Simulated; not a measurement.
# Ir4B4Ce2Cl4Mg2, a composed functional: a self-consistent calculation at fixed positions

Program: an electronic-structure code (development build), plane waves with its own PAW datasets. The cell is a stack of two films. It was generated, and needn't be a real material.

## Input

Lengths are in Å, energies in eV and positions fractional. Keys for the starting density, mixing and convergence are left out.

```yaml
crystal:
  lattice:
    - [5.909369, -0.09431, 0.073593]
    - [-1.949936, 6.056164, 0.000866]
    - [0.10932, 0.035703, 8.666172]
  atoms:
    - { symbol: Ir, position: [0.168873, 0.94928, 0.213947] }
    - { symbol: Ir, position: [0.294052, 0.3769, 0.331745] }
    - { symbol: Ir, position: [0.90048, 0.773508, 0.457007] }
    - { symbol: Ir, position: [0.774967, 0.353795, 0.336775] }
    - { symbol: B, position: [0.509732, 0.191723, 0.182482] }
    - { symbol: B, position: [0.951492, 0.087259, 0.352374] }
    - { symbol: B, position: [0.564167, 0.491227, 0.47991] }
    - { symbol: B, position: [0.119336, 0.625397, 0.298151] }
    - { symbol: Ce, position: [0.986222, 0.328397, 0.010655] }
    - { symbol: Ce, position: [0.614302, 0.752409, 0.149951] }
    - { symbol: Cl, position: [0.426771, 0.521343, 0.609401] }
    - { symbol: Cl, position: [0.394171, 0.020958, 0.822427] }
    - { symbol: Cl, position: [0.788554, 0.977174, 0.607576] }
    - { symbol: Cl, position: [0.747901, 0.473677, 0.816665] }
    - { symbol: Mg, position: [0.596593, 0.249932, 0.625043] }
    - { symbol: Mg, position: [0.591194, 0.748778, 0.835188] }
kpoints:
  mp_grid: { grid: [3, 3, 2], shift: [0.5, 0.5, 0.0] }
magnetization:
  spin_polarized: false
scf:
  occupations: { method: fermi_dirac }
  lower_state_search: "off"
hamiltonian:
  pseudopotentials: { kind: paw }
  xc:
    exchange: { pbe: { weight: 1.0, kappa: 0.997, mu: 0.1764 } }
    correlation: pbe
basis:
  ecutwfc: 420
```

## Result

- Free energy: -69292.6867 eV per cell, -4330.7929 eV per atom (its zero depends on the PAW datasets)
- Energy extrapolated to zero smearing: -69292.3529 eV per cell
- Valence electrons: 152
- k-points at the start of the run: 10
- Spin: not polarised

Electrons near each atom are the smooth valence density's integral over a sphere (radii in Å: Ir 1.40, B 1.15, Ce 1.40, Cl 1.28, Mg 1.40). The spheres may overlap, only waves up to 11 Å⁻¹ are summed, and the values aren't ionic charges.

| Atom | Electrons |
|---|---|
| Ir 1 | 16.17 |
| Ir 2 | 16.22 |
| Ir 3 | 16.47 |
| Ir 4 | 16.22 |
| B 5 | 2.78 |
| B 6 | 2.94 |
| B 7 | 4.46 |
| B 8 | 2.93 |
| Ce 9 | 9.30 |
| Ce 10 | 9.35 |
| Cl 11 | 6.98 |
| Cl 12 | 6.30 |
| Cl 13 | 6.66 |
| Cl 14 | 6.46 |
| Mg 15 | 9.76 |
| Mg 16 | 9.39 |

Long-wave Fourier components of the smooth valence density, as its integral over the cell times exp(-iG·r), in electrons:

| h k l | d, Å | Re | Im |
|---|---|---|---|
| 0 0 1 | 8.664 | -21.5 | -29.6 |
| 0 1 0 | 6.024 | -8.56 | -3.64 |
| 1 0 0 | 5.595 | -4.30 | 17.8 |
| 1 -1 0 | 4.974 | 14.8 | -12.9 |
| 0 1 1 | 4.966 | 2.57 | 6.01 |
| 0 1 -1 | 4.926 | 14.5 | 1.82 |
| 1 0 1 | 4.758 | -19.4 | -32.2 |
| 1 0 -1 | 4.644 | 13.9 | 11.0 |
| 1 -1 1 | 4.345 | -20.6 | 7.00 |
| 0 0 2 | 4.332 | -18.2 | 14.7 |
| 1 -1 -1 | 4.284 | -3.97 | 19.9 |
| 1 1 0 | 3.567 | 4.12 | -4.18 |
| 0 1 2 | 3.532 | -2.69 | -11.2 |
| 0 1 -2 | 3.503 | -6.94 | 22.1 |

This state isn't known to be the ground state.
